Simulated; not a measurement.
# PbS6ZnLiRhF6, a composed functional: a self-consistent calculation at fixed positions

Program: an electronic-structure code (development build), plane waves with its own PAW datasets. The cell is a stack of two films. It was generated, and needn't be a real material.

## Input

Lengths are in Å, energies in eV and positions fractional. Keys for the starting density, mixing and convergence are left out.

```yaml
crystal:
  lattice:
    - [8.28538, -0.019259, -0.01456]
    - [0.013142, -5.61458, 0.018422]
    - [-0.011486, -0.021303, 6.546809]
  atoms:
    - { symbol: Pb, position: [0.546654, 0.962994, 0.106401] }
    - { symbol: S, position: [0.775467, 0.842384, 0.11339] }
    - { symbol: S, position: [0.47174, 0.783086, 0.492334] }
    - { symbol: S, position: [0.641428, 0.296945, 0.346044] }
    - { symbol: S, position: [0.260878, 0.097603, 0.088884] }
    - { symbol: S, position: [0.129843, 0.656377, 0.292595] }
    - { symbol: S, position: [0.99072, 0.146955, 0.489646] }
    - { symbol: Zn, position: [0.041167, 0.981459, 0.109125] }
    - { symbol: Li, position: [0.153742, 0.243775, 0.799912] }
    - { symbol: Rh, position: [0.639462, 0.269419, 0.778886], spin: 2.8 }
    - { symbol: F, position: [0.388976, 0.373987, 0.802824] }
    - { symbol: F, position: [0.22912, 0.929262, 0.930839] }
    - { symbol: F, position: [0.548391, 0.96846, 0.678836] }
    - { symbol: F, position: [0.887917, 0.13927, 0.82114] }
    - { symbol: F, position: [0.051018, 0.566007, 0.66473] }
    - { symbol: F, position: [0.729127, 0.579435, 0.927527] }
kpoints:
  mp_grid: { grid: [2, 3, 3], shift: [0.5, 0.0, 0.5] }
magnetization:
  spin_polarized: true
scf:
  occupations: { method: fermi_dirac, width: 0.013 }
  lower_state_search: "off"
hamiltonian:
  pseudopotentials: { kind: paw }
  xc: { exchange: pbe, correlation: pbe }
basis:
  ecutwfc: 420
```

## Result

- Free energy: -32076.5211 eV per cell, -2004.7826 eV per atom (its zero depends on the PAW datasets)
- Valence electrons: 124
- Spin: collinear
- Total spin moment of the cell: about -0.2 μB

Electrons near each atom are the smooth valence density's integral over a sphere (radii in Å: Pb 1.40, S 1.32, Zn 1.40, Li 1.40, Rh 1.40, F 0.96). The spheres may overlap, only waves up to 11 Å⁻¹ are summed, and the values aren't ionic charges. The spin moments are the program's own, from other spheres that don't overlap.

| Atom | Electrons | Spin moment, μB |
|---|---|---|
| Pb 1 | 12.54 | 0.00 |
| S 2 | 5.74 | -0.01 |
| S 3 | 5.28 | 0.05 |
| S 4 | 5.01 | -0.11 |
| S 5 | 7.29 | 0.01 |
| S 6 | 4.92 | 0.47 |
| S 7 | 4.81 | -0.71 |
| Zn 8 | 11.98 | 0.00 |
| Li 9 | 3.06 | 0.00 |
| Rh 10 | 15.99 | 0.07 |
| F 11 | 6.62 | 0.02 |
| F 12 | 7.03 | 0.00 |
| F 13 | 6.77 | 0.01 |
| F 14 | 6.62 | -0.08 |
| F 15 | 6.55 | 0.06 |
| F 16 | 6.64 | 0.00 |

Long-wave Fourier components of the smooth valence density, as its integral over the cell times exp(-iG·r), in electrons:

| h k l | d, Å | Re | Im |
|---|---|---|---|
| 1 0 0 | 8.285 | -8.84 | 10.3 |
| 0 0 1 | 6.547 | 25.6 | 17.4 |
| 0 1 0 | 5.614 | 25.6 | -11.5 |
| 1 0 -1 | 5.146 | 7.52 | 10.5 |
| 1 0 1 | 5.128 | -8.97 | -7.36 |
| 1 1 0 | 4.658 | 7.90 | 2.56 |
| 1 -1 0 | 4.638 | -10.6 | -8.88 |
| 0 1 1 | 4.276 | 38.7 | -13.9 |
| 0 1 -1 | 4.248 | -2.96 | 14.5 |
| 2 0 0 | 4.143 | 12.4 | -27.1 |
| 1 1 1 | 3.801 | -4.53 | -1.26 |
| 1 -1 -1 | 3.798 | 10.9 | -4.94 |
| 1 1 -1 | 3.789 | 8.18 | -10.7 |
| 1 -1 1 | 3.771 | 16.3 | -22.6 |

This state isn't known to be the ground state.
